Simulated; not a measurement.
# Cu4RhSi2Se7, revPBE: a self-consistent calculation at fixed positions

Program: an electronic-structure code (development build), plane waves with its own PAW datasets. The cell is a known structure type with other elements put in, then strained and with its atoms displaced. It was generated, and needn't be a real material.

## Input

Lengths are in Å, energies in eV and positions fractional. Keys for the starting density, mixing and convergence are left out.

```yaml
crystal:
  lattice:
    - [-0.005296, 5.677599, 0.044323]
    - [6.021277, -2.844557, -0.017446]
    - [1.283381, -0.068562, -8.365793]
  atoms:
    - { symbol: Cu, position: [0.695839, 0.412611, 0.868542] }
    - { symbol: Cu, position: [0.29697, 0.581169, 0.134361] }
    - { symbol: Rh, position: [0.99888, 0.992897, 0.002702] }
    - { symbol: Cu, position: [0.16085, 0.268599, 0.547522] }
    - { symbol: Cu, position: [0.872114, 0.731272, 0.413753] }
    - { symbol: Si, position: [0.407084, 0.828634, 0.710509] }
    - { symbol: Si, position: [0.547244, 0.14148, 0.297293] }
    - { symbol: Se, position: [0.050064, 0.55744, 0.639809] }
    - { symbol: Se, position: [0.487675, 0.418708, 0.367972] }
    - { symbol: Se, position: [0.313664, 0.130204, 0.789919] }
    - { symbol: Se, position: [0.205147, 0.878149, 0.208987] }
    - { symbol: Se, position: [0.612209, 0.721987, 0.914966] }
    - { symbol: Se, position: [0.867516, 0.283149, 0.110661] }
    - { symbol: Se, position: [0.735964, 0.007772, 0.513864] }
kpoints:
  mp_grid: { grid: [4, 3, 2], shift: [0.5, 0.0, 0.5] }
magnetization:
  spin_polarized: false
scf:
  occupations: { method: fermi_dirac }
  lower_state_search: "off"
hamiltonian:
  pseudopotentials: { kind: paw }
  xc: revpbe
basis:
  ecutwfc: 420
```

## Result

- Free energy: -72515.4284 eV per cell, -5179.6735 eV per atom (its zero depends on the PAW datasets)
- Energy extrapolated to zero smearing: -72515.3344 eV per cell
- Valence electrons: 213
- k-points at the start of the run: 12
- Spin: not polarised

Electrons near each atom are the smooth valence density's integral over a sphere (radii in Å: Cu 1.40, Rh 1.40, Si 1.40, Se 1.40). The spheres may overlap, only waves up to 11 Å⁻¹ are summed, and the values aren't ionic charges.

| Atom | Electrons |
|---|---|
| Cu 1 | 18.57 |
| Cu 2 | 18.54 |
| Rh 3 | 16.42 |
| Cu 4 | 18.81 |
| Cu 5 | 18.56 |
| Si 6 | 3.66 |
| Si 7 | 3.96 |
| Se 8 | 15.22 |
| Se 9 | 15.42 |
| Se 10 | 15.24 |
| Se 11 | 15.42 |
| Se 12 | 15.32 |
| Se 13 | 15.24 |
| Se 14 | 15.27 |

Long-wave Fourier components of the smooth valence density, as its integral over the cell times exp(-iG·r), in electrons:

| h k l | d, Å | Re | Im |
|---|---|---|---|
| 0 0 1 | 8.366 | 2.90 | -4.65 |
| 0 1 0 | 5.950 | -13.4 | -2.74 |
| 0 1 1 | 5.236 | 18.1 | 5.77 |
| 1 0 0 | 5.125 | 15.6 | -1.42 |
| 1 -1 0 | 5.123 | 21.9 | -5.19 |
| 0 1 -1 | 4.536 | -16.9 | 4.45 |
| 1 -1 -1 | 4.532 | -17.6 | -4.67 |
| 1 0 1 | 4.472 | -19.5 | -1.53 |
| 1 0 -1 | 4.275 | -2.18 | 6.13 |
| 1 -1 1 | 4.222 | -1.79 | 0.53 |
| 0 0 2 | 4.183 | 23.0 | 1.46 |
| 0 1 2 | 3.694 | 0.62 | -4.01 |
| 1 -1 -2 | 3.374 | -20.6 | -10.2 |
| 1 0 2 | 3.324 | -23.0 | -6.10 |

This state isn't known to be the ground state.
